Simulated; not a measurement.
# PLa, PBE: a self-consistent calculation at fixed positions

Program: an electronic-structure code (development build), plane waves with its own PAW datasets. The cell is strained, with displaced atoms. It was generated, and needn't be a real material.

## Input

Lengths are in Å, energies in eV and positions fractional. Keys for the starting density, mixing and convergence are left out.

```yaml
crystal:
  lattice:
    - [0.01926, 3.08074, 3.116014]
    - [3.046955, 0.038746, 3.096528]
    - [3.078562, 3.092861, 0.007139]
  atoms:
    - { symbol: P, position: [0.515507, 0.518606, 0.504441] }
    - { symbol: La, position: [0.019308, 0.988168, 0.034483] }
kpoints:
  mp_grid: { grid: [5, 5, 5], shift: [0.0, 0.0, 0.5] }
magnetization:
  spin_polarized: false
scf:
  occupations: { method: fermi_dirac }
  lower_state_search: "off"
hamiltonian:
  pseudopotentials: { kind: paw }
  xc: pbe
basis:
  ecutwfc: 420
```

## Result

- Free energy: -7008.9130 eV per cell, -3504.4565 eV per atom (its zero depends on the PAW datasets)
- Energy extrapolated to zero smearing: -7008.9113 eV per cell
- Valence electrons: 16
- k-points at the start of the run: 63
- Spin: not polarised

Electrons near each atom are the smooth valence density's integral over a sphere (radii in Å: P 1.39, La 1.40). The spheres may overlap, only waves up to 11 Å⁻¹ are summed, and the values aren't ionic charges.

| Atom | Electrons |
|---|---|
| P 1 | 4.48 |
| La 2 | 8.14 |

Long-wave Fourier components of the smooth valence density, as its integral over the cell times exp(-iG·r), in electrons:

| h k l | d, Å | Re | Im |
|---|---|---|---|
| 1 1 1 | 3.575 | 2.49 | -0.73 |
| 0 0 1 | 3.564 | 2.47 | -1.05 |
| 1 0 0 | 3.545 | 2.55 | -0.37 |
| 0 1 0 | 3.515 | 2.57 | 0.68 |
| 1 1 0 | 3.103 | 6.16 | -0.64 |
| 1 0 1 | 3.067 | 5.82 | -1.59 |
| 0 1 1 | 3.053 | 5.95 | -0.86 |
| 2 1 1 | 2.191 | 2.32 | -0.91 |
| 1 1 2 | 2.182 | 2.22 | -1.04 |
| 1 0 -1 | 2.180 | 2.45 | 0.15 |
| 0 1 -1 | 2.172 | 2.34 | 0.50 |
| 1 2 1 | 2.172 | 2.35 | -0.54 |
| 1 -1 0 | 2.146 | 2.27 | -0.35 |
| 2 2 1 | 1.871 | 0.99 | -0.30 |

This state isn't known to be the ground state.
